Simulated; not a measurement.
# CH4, r2SCAN: a self-consistent calculation at fixed positions

Program: an electronic-structure code (development build), plane waves with its own PAW datasets. The system is an isolated atom, molecule or cluster in a periodic box.

## Input

Lengths are in Å, energies in eV and positions fractional. Keys for the starting density, mixing and convergence are left out.

```yaml
crystal:
  lattice:
    - [12.666842, 0.0, 0.0]
    - [0.0, 12.424561, 0.0]
    - [0.0, 0.0, 12.534939]
  atoms:
    - { symbol: C, position: [0.501816506, 0.478661424, 0.50966733] }
    - { symbol: H, position: [0.507487026, 0.560282251, 0.496365108] }
    - { symbol: H, position: [0.513762021, 0.439717749, 0.435845786] }
    - { symbol: H, position: [0.568692793, 0.469184351, 0.564154214] }
    - { symbol: H, position: [0.431307207, 0.458858335, 0.555036263] }
kpoints:
  mp_grid: { grid: [1, 1, 1], shift: [0.0, 0.0, 0.0] }
magnetization:
  spin_polarized: false
scf:
  occupations: { method: fermi_dirac }
  lower_state_search: "off"
hamiltonian:
  pseudopotentials: { kind: paw }
  xc: r2scan
basis:
  ecutwfc: 500
```

## Result

- Free energy: -316.5015 eV per cell, -63.3003 eV per atom (its zero depends on the PAW datasets)
- Energy extrapolated to zero smearing: -316.5015 eV per cell
- Valence electrons: 8
- k-points at the start of the run: 1
- Spin: not polarised

Electrons near each atom are the smooth valence density's integral over a sphere (radii in Å: C 1.06, H 0.66). The spheres may overlap, only waves up to 11 Å⁻¹ are summed, and the values aren't ionic charges.

| Atom | Electrons |
|---|---|
| C 1 | 4.71 |
| H 2 | 0.96 |
| H 3 | 0.92 |
| H 4 | 0.87 |
| H 5 | 0.87 |

Long-wave Fourier components of the smooth valence density, as its integral over the cell times exp(-iG·r), in electrons:

| h k l | d, Å | Re | Im |
|---|---|---|---|
| 1 0 0 | 12.667 | -7.61 | 0.17 |
| 0 0 1 | 12.535 | -7.57 | 0.54 |
| 0 1 0 | 12.425 | -7.56 | -0.96 |
| 1 0 1 | 8.910 | 7.21 | -0.62 |
| 1 0 -1 | 8.910 | 7.21 | 0.32 |
| 1 1 0 | 8.870 | 7.19 | 0.74 |
| 1 -1 0 | 8.870 | 7.18 | -1.06 |
| 0 1 1 | 8.824 | 7.21 | 0.35 |
| 0 1 -1 | 8.824 | 7.09 | 1.41 |
| 1 1 1 | 7.240 | -6.86 | -0.23 |
| 1 1 -1 | 7.240 | -6.77 | -1.14 |
| 1 -1 1 | 7.240 | -6.76 | 1.44 |
| 1 -1 -1 | 7.240 | -6.86 | 0.49 |
| 2 0 0 | 6.333 | 6.55 | -0.31 |

This state isn't known to be the ground state.
